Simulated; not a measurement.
# Mg4Si2, PBE: a self-consistent calculation at fixed positions

Program: an electronic-structure code (development build), plane waves with its own PAW datasets. The cell is strained, with displaced atoms. It was generated, and needn't be a real material.

## Input

Lengths are in Å, energies in eV and positions fractional. Keys for the starting density, mixing and convergence are left out.

```yaml
crystal:
  lattice:
    - [-3.102437, 0.037245, 3.344681]
    - [3.084789, 0.066319, 3.327032]
    - [0.029074, 6.240639, 0.103564]
  atoms:
    - { symbol: Mg, position: [0.988027, 0.499947, 0.244679] }
    - { symbol: Mg, position: [0.485186, 0.003008, 0.74331] }
    - { symbol: Mg, position: [0.987973, 0.503619, 0.757532] }
    - { symbol: Mg, position: [0.48112, 0.010883, 0.252351] }
    - { symbol: Si, position: [0.002959, 0.999329, 0.99623] }
    - { symbol: Si, position: [0.493324, 0.497179, 0.507327] }
kpoints:
  mp_grid: { grid: [4, 4, 3], shift: [0.0, 0.5, 0.5] }
magnetization:
  spin_polarized: false
scf:
  occupations: { method: fermi_dirac, width: 0.1268 }
  lower_state_search: "off"
hamiltonian:
  pseudopotentials: { kind: paw }
  xc: pbe
basis:
  ecutwfc: 420
```

## Result

- Free energy: -8967.6001 eV per cell, -1494.6000 eV per atom (its zero depends on the PAW datasets)
- Energy extrapolated to zero smearing: -8967.5847 eV per cell
- Valence electrons: 48
- k-points at the start of the run: 24
- Spin: not polarised

Electrons near each atom are the smooth valence density's integral over a sphere (radii in Å: Mg 1.40, Si 1.40). The spheres may overlap, only waves up to 11 Å⁻¹ are summed, and the values aren't ionic charges.

| Atom | Electrons |
|---|---|
| Mg 1 | 8.94 |
| Mg 2 | 8.97 |
| Mg 3 | 8.97 |
| Mg 4 | 8.93 |
| Si 5 | 3.33 |
| Si 6 | 3.32 |

Long-wave Fourier components of the smooth valence density, as its integral over the cell times exp(-iG·r), in electrons:

| h k l | d, Å | Re | Im |
|---|---|---|---|
| 0 0 1 | 6.238 | 0.21 | 0.21 |
| 1 0 0 | 4.549 | 0.05 | -0.66 |
| 0 1 0 | 4.523 | -0.02 | -0.58 |
| 0 1 1 | 3.713 | 2.10 | 0.04 |
| 1 0 1 | 3.702 | 4.57 | 0.06 |
| 1 0 -1 | 3.650 | 4.83 | 0.18 |
| 0 1 -1 | 3.613 | 2.99 | 0.09 |
| 1 1 0 | 3.334 | -26.5 | -1.81 |
| 0 0 2 | 3.119 | -26.2 | -0.25 |
| 1 -1 0 | 3.094 | -26.0 | -3.39 |
| 1 1 1 | 2.981 | -0.16 | -0.02 |
| 1 1 -1 | 2.902 | -0.17 | -0.18 |
| 1 -1 -1 | 2.782 | 0.19 | -0.05 |
| 1 -1 1 | 2.761 | -0.51 | -0.03 |

This state isn't known to be the ground state.
